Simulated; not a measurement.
# CoO2H, r2SCAN: a self-consistent calculation at fixed positions

Program: an electronic-structure code (development build), plane waves with its own PAW datasets. The cell matches entry 9009884 of the Crystallography Open Database, at 0.986 times its volume per atom.

## Input

Lengths are in Å, energies in eV and positions fractional. Keys for the starting density, mixing and convergence are left out.

```yaml
crystal:
  lattice:
    - [1.41862468, 0.81904055, 4.3621888]
    - [-1.41862468, 0.81904055, 4.3621888]
    - [0.0, -1.63809105, 4.3621888]
  atoms:
    - { symbol: Co, position: [0.0, 0.0, 0.0] }
    - { symbol: O, position: [0.4051, 0.4051, 0.4051] }
    - { symbol: O, position: [0.5949, 0.5949, 0.5949] }
    - { symbol: H, position: [0.5, 0.5, 0.5] }
kpoints:
  mp_grid: { grid: [7, 7, 7], shift: [0.5, 0.5, 0.5] }
magnetization:
  spin_polarized: false
scf:
  occupations: { method: fermi_dirac }
  lower_state_search: "off"
hamiltonian:
  pseudopotentials: { kind: paw }
  xc: r2scan
basis:
  ecutwfc: 500
```

## Result

- Free energy: -6284.3901 eV per cell, -1571.0975 eV per atom (its zero depends on the PAW datasets)
- Energy extrapolated to zero smearing: -6284.3901 eV per cell
- Valence electrons: 30
- k-points at the start of the run: 44
- Spin: not polarised

Electrons near each atom are the smooth valence density's integral over a sphere (radii in Å: Co 1.39, O 0.95, H 0.66). The spheres may overlap, only waves up to 11 Å⁻¹ are summed, and the values aren't ionic charges.

| Atom | Electrons |
|---|---|
| Co 1 | 18.10 |
| O 2 | 5.84 |
| O 3 | 5.84 |
| H 4 | 0.75 |

Long-wave Fourier components of the smooth valence density, as its integral over the cell times exp(-iG·r), in electrons:

| h k l | d, Å | Re | Im |
|---|---|---|---|
| 1 1 1 | 4.362 | 15.9 | 0.00 |
| 1 0 0 | 2.415 | 4.39 | 0.00 |
| 0 0 1 | 2.415 | 4.39 | 0.00 |
| 0 1 0 | 2.415 | 4.39 | 0.00 |
| 1 0 1 | 2.300 | 13.7 | 0.00 |
| 0 1 1 | 2.300 | 13.7 | 0.00 |
| 1 1 0 | 2.300 | 13.7 | 0.00 |
| 2 2 2 | 2.181 | 4.43 | 0.00 |
| 2 1 1 | 1.965 | 5.44 | 0.00 |
| 1 1 2 | 1.965 | 5.44 | 0.00 |
| 1 2 1 | 1.965 | 5.44 | 0.00 |
| 2 1 2 | 1.791 | 13.4 | 0.00 |
| 2 2 1 | 1.791 | 13.4 | 0.00 |
| 1 2 2 | 1.791 | 13.4 | 0.00 |

This state isn't known to be the ground state.
